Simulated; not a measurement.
# NaO3Co2, r2SCAN: a self-consistent calculation at fixed positions

Program: an electronic-structure code (development build), plane waves with its own PAW datasets. The cell is a known structure type with other elements put in, then strained and with its atoms displaced. It was generated, and needn't be a real material.

## Input

Lengths are in Å, energies in eV and positions fractional. Keys for the starting density, mixing and convergence are left out.

```yaml
crystal:
  lattice:
    - [2.972881, -0.00594, 0.00492]
    - [-1.491585, 2.567817, 0.009083]
    - [0.01256, 0.034023, 7.60445]
  atoms:
    - { symbol: Na, position: [0.980701, 0.004248, 0.52066] }
    - { symbol: O, position: [0.320361, 0.667618, 0.673983] }
    - { symbol: O, position: [0.627645, 0.289062, 0.368732] }
    - { symbol: O, position: [0.949365, 0.958291, 0.016359] }
    - { symbol: Co, position: [0.345005, 0.624326, 0.173293] }
    - { symbol: Co, position: [0.60486, 0.212524, 0.820761] }
kpoints:
  mp_grid: { grid: [7, 7, 3], shift: [0.0, 0.5, 0.0] }
magnetization:
  spin_polarized: false
scf:
  occupations: { method: fermi_dirac }
  lower_state_search: "off"
hamiltonian:
  pseudopotentials: { kind: paw }
  xc: r2scan
basis:
  ecutwfc: 500
```

## Result

- Free energy: -13453.5311 eV per cell, -2242.2552 eV per atom (its zero depends on the PAW datasets)
- Energy extrapolated to zero smearing: -13453.4426 eV per cell
- Valence electrons: 61
- k-points at the start of the run: 74
- Spin: not polarised

Electrons near each atom are the smooth valence density's integral over a sphere (radii in Å: Na 1.40, O 0.95, Co 1.39). The spheres may overlap, only waves up to 11 Å⁻¹ are summed, and the values aren't ionic charges.

| Atom | Electrons |
|---|---|
| Na 1 | 9.42 |
| O 2 | 5.71 |
| O 3 | 5.57 |
| O 4 | 5.64 |
| Co 5 | 16.43 |
| Co 6 | 16.77 |

Long-wave Fourier components of the smooth valence density, as its integral over the cell times exp(-iG·r), in electrons:

| h k l | d, Å | Re | Im |
|---|---|---|---|
| 0 0 1 | 7.604 | 5.01 | 1.63 |
| 0 0 2 | 3.802 | -7.89 | -2.56 |
| 1 -1 0 | 2.577 | -5.34 | 5.14 |
| 1 0 0 | 2.568 | -10.0 | -1.21 |
| 0 1 0 | 2.565 | 1.67 | -2.63 |
| 0 0 3 | 2.535 | -17.4 | -3.16 |
| 1 -1 -1 | 2.442 | -15.2 | 8.32 |
| 1 -1 1 | 2.439 | 6.18 | -3.94 |
| 1 0 1 | 2.438 | -15.8 | -2.66 |
| 0 1 1 | 2.437 | 7.74 | 9.80 |
| 1 0 -1 | 2.427 | 2.62 | 0.35 |
| 0 1 -1 | 2.424 | -14.6 | -7.68 |
| 1 0 2 | 2.135 | 1.65 | -0.69 |
| 0 1 2 | 2.135 | 31.2 | 7.68 |

This state isn't known to be the ground state.
